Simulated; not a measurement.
# S4Nb2Na2, a composed functional: a self-consistent calculation at fixed positions

Program: an electronic-structure code (development build), plane waves with its own PAW datasets. The cell is strained, with displaced atoms. It was generated, and needn't be a real material.

## Input

Lengths are in Å, energies in eV and positions fractional. Keys for the starting density, mixing and convergence are left out.

```yaml
crystal:
  lattice:
    - [1.766451, 2.879321, 0.027583]
    - [-1.649919, 2.812041, -0.041383]
    - [0.297501, -0.034369, 14.450783]
  atoms:
    - { symbol: S, position: [0.33663, 0.334387, 0.139411] }
    - { symbol: S, position: [0.661601, 0.634686, 0.642788] }
    - { symbol: S, position: [0.334522, 0.332472, 0.361564] }
    - { symbol: S, position: [0.633794, 0.666442, 0.861931] }
    - { symbol: Nb, position: [0.997715, 0.005847, 0.250632] }
    - { symbol: Nb, position: [0.011568, 0.007908, 0.747627] }
    - { symbol: Na, position: [0.990684, 0.00853, 0.002699] }
    - { symbol: Na, position: [0.964956, 0.004624, 0.498838] }
kpoints:
  mp_grid: { grid: [6, 6, 2], shift: [0.0, 0.0, 0.0] }
magnetization:
  spin_polarized: false
scf:
  occupations: { method: fermi_dirac }
  lower_state_search: "off"
hamiltonian:
  pseudopotentials: { kind: paw }
  xc: { exchange: { slater: 0.79, rpw86: 0.21 }, correlation: pbe }
basis:
  ecutwfc: 420
```

## Result

- Free energy: -15278.3219 eV per cell, -1909.7902 eV per atom (its zero depends on the PAW datasets)
- Energy extrapolated to zero smearing: -15278.3171 eV per cell
- Valence electrons: 68
- k-points at the start of the run: 40
- Spin: not polarised

Electrons near each atom are the smooth valence density's integral over a sphere (radii in Å: S 1.32, Nb 1.40, Na 1.40). The spheres may overlap, only waves up to 11 Å⁻¹ are summed, and the values aren't ionic charges.

| Atom | Electrons |
|---|---|
| S 1 | 5.46 |
| S 2 | 5.52 |
| S 3 | 5.46 |
| S 4 | 5.41 |
| Nb 5 | 11.44 |
| Nb 6 | 11.48 |
| Na 7 | 8.41 |
| Na 8 | 8.40 |

Long-wave Fourier components of the smooth valence density, as the integral over the cell of the density times exp(-iG·r), in electrons:

| h k l | d, Å | Re | Im |
|---|---|---|---|
| 0 0 1 | 14.442 | -0.13 | -0.14 |
| 0 0 2 | 7.221 | -10.0 | -0.33 |
| 0 0 3 | 4.814 | 0.69 | -0.77 |
| 0 0 4 | 3.610 | 17.5 | 0.54 |
| 1 0 0 | 2.979 | 20.8 | 1.14 |
| 1 0 1 | 2.937 | -6.05 | -1.68 |
| 1 0 -1 | 2.899 | 5.39 | -0.64 |
| 0 0 5 | 2.888 | -0.91 | -0.86 |
| 0 1 0 | 2.875 | 20.7 | -1.37 |
| 1 1 0 | 2.844 | 21.8 | -0.03 |
| 0 1 -1 | 2.841 | 6.02 | 0.56 |
| 0 1 1 | 2.800 | -5.66 | -0.40 |
| 1 1 -1 | 2.793 | -6.98 | -1.68 |
| 1 1 1 | 2.787 | 6.92 | -0.74 |

This state isn't known to be the ground state.
